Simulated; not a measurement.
# PrBTi3, PBE: a self-consistent calculation at fixed positions

Program: an electronic-structure code (development build), plane waves with its own PAW datasets. The cell is a known structure type with other elements put in, at an estimated volume. It was generated, and needn't be a real material.

## Input

Lengths are in Å, energies in eV and positions fractional. Keys for the starting density, mixing and convergence are left out.

```yaml
crystal:
  lattice:
    - [4.24595274, 0.0, 0.0]
    - [0.0, 4.24595274, 0.0]
    - [0.0, 0.0, 4.24595274]
  atoms:
    - { symbol: Pr, position: [0.0, 0.0, 0.0] }
    - { symbol: B, position: [0.5, 0.5, 0.5] }
    - { symbol: Ti, position: [0.0, 0.5, 0.5] }
    - { symbol: Ti, position: [0.5, 0.0, 0.5] }
    - { symbol: Ti, position: [0.5, 0.5, 0.0] }
kpoints:
  mp_grid: { grid: [4, 4, 4], shift: [0.5, 0.5, 0.5] }
magnetization:
  spin_polarized: true
scf:
  occupations: { method: fermi_dirac }
hamiltonian:
  pseudopotentials: { kind: paw }
  xc: pbe
basis:
  ecutwfc: 420
```

## Result

- Free energy: -14588.7441 eV per cell, -2917.7488 eV per atom (its zero depends on the PAW datasets)
- Energy extrapolated to zero smearing: -14588.5416 eV per cell
- Valence electrons: 52
- k-points at the start of the run: 4
- Spin: collinear
- Total spin moment of the cell: about 2.9 μB

Electrons near each atom are the smooth valence density's integral over a sphere (radii in Å: Pr 1.40, B 1.15, Ti 1.40). The spheres may overlap, only waves up to 11 Å⁻¹ are summed, and the values aren't ionic charges. The spin moments are the program's own, from other spheres that don't overlap.

| Atom | Electrons | Spin moment, μB |
|---|---|---|
| Pr 1 | 10.84 | 1.92 |
| B 2 | 3.33 | 0.01 |
| Ti 3 | 11.28 | 0.14 |
| Ti 4 | 11.28 | 0.14 |
| Ti 5 | 11.28 | 0.14 |

Long-wave Fourier components of the smooth valence density, as its integral over the cell times exp(-iG·r), in electrons:

| h k l | d, Å | Re | Im |
|---|---|---|---|
| 0 0 1 | 4.246 | -3.01 | 0.00 |
| 0 1 0 | 4.246 | -3.01 | 0.00 |
| 1 0 0 | 4.246 | -3.01 | 0.00 |
| 0 1 1 | 3.002 | -0.17 | 0.00 |
| 0 1 -1 | 3.002 | -0.17 | 0.00 |
| 1 0 1 | 3.002 | -0.17 | 0.00 |
| 1 0 -1 | 3.002 | -0.17 | 0.00 |
| 1 1 0 | 3.002 | -0.17 | 0.00 |
| 1 -1 0 | 3.002 | -0.17 | 0.00 |
| 1 1 1 | 2.451 | 21.1 | 0.00 |
| 1 1 -1 | 2.451 | 21.1 | 0.00 |
| 1 -1 1 | 2.451 | 21.1 | 0.00 |
| 1 -1 -1 | 2.451 | 21.1 | 0.00 |
| 0 0 2 | 2.123 | 19.1 | 0.00 |

This state isn't known to be the ground state. An open f shell has many self-consistent states, and a run often ends in a higher one.
